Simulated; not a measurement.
# NaO2Ni, r2SCAN: a self-consistent calculation at fixed positions

Program: an electronic-structure code (development build), plane waves with its own PAW datasets. The cell is a known structure type with other elements put in, at an estimated volume. It was generated, and needn't be a real material.

## Input

Lengths are in Å, energies in eV and positions fractional. Keys for the starting density, mixing and convergence are left out.

```yaml
crystal:
  lattice:
    - [3.06318066, 0.0, 0.0]
    - [-1.53159083, 2.65279489, 0.0]
    - [0.0, -1.76852691, 5.11914481]
  atoms:
    - { symbol: Na, position: [0.0, 0.0, 0.0] }
    - { symbol: O, position: [0.234, 0.468, 0.702] }
    - { symbol: O, position: [0.766, 0.532, 0.298] }
    - { symbol: Ni, position: [0.5, 0.0, 0.5] }
kpoints:
  mp_grid: { grid: [7, 7, 4], shift: [0.0, 0.0, 0.5] }
magnetization:
  spin_polarized: false
scf:
  occupations: { method: fermi_dirac, width: 0.1026 }
  lower_state_search: "off"
hamiltonian:
  pseudopotentials: { kind: paw }
  xc: r2scan
basis:
  ecutwfc: 500
```

## Result

- Free energy: -8470.8085 eV per cell, -2117.7021 eV per atom (its zero depends on the PAW datasets)
- Energy extrapolated to zero smearing: -8470.7331 eV per cell
- Valence electrons: 39
- k-points at the start of the run: 56
- Spin: not polarised

Electrons near each atom are the smooth valence density's integral over a sphere (radii in Å: Na 1.40, O 0.95, Ni 1.38). The spheres may overlap, only waves up to 11 Å⁻¹ are summed, and the values aren't ionic charges.

| Atom | Electrons |
|---|---|
| Na 1 | 8.57 |
| O 2 | 5.64 |
| O 3 | 5.64 |
| Ni 4 | 17.80 |

Long-wave Fourier components of the smooth valence density, as its integral over the cell times exp(-iG·r), in electrons:

| h k l | d, Å | Re | Im |
|---|---|---|---|
| 0 0 1 | 5.119 | -11.4 | 0.00 |
| 0 1 -1 | 2.614 | -5.45 | 0.00 |
| 1 -1 0 | 2.614 | -5.45 | 0.00 |
| 1 0 0 | 2.614 | -5.45 | 0.00 |
| 0 0 2 | 2.560 | 12.0 | 0.00 |
| 0 1 0 | 2.507 | 10.7 | 0.00 |
| 1 0 -1 | 2.507 | 10.7 | 0.00 |
| 1 -1 1 | 2.507 | 10.7 | 0.00 |
| 0 1 -2 | 2.183 | 23.0 | 0.00 |
| 1 0 1 | 2.183 | 23.0 | 0.00 |
| 1 -1 -1 | 2.183 | 23.0 | 0.00 |
| 0 1 1 | 2.008 | -2.29 | 0.00 |
| 1 0 -2 | 2.008 | -2.29 | 0.00 |
| 1 -1 2 | 2.008 | -2.29 | 0.00 |

This state isn't known to be the ground state.
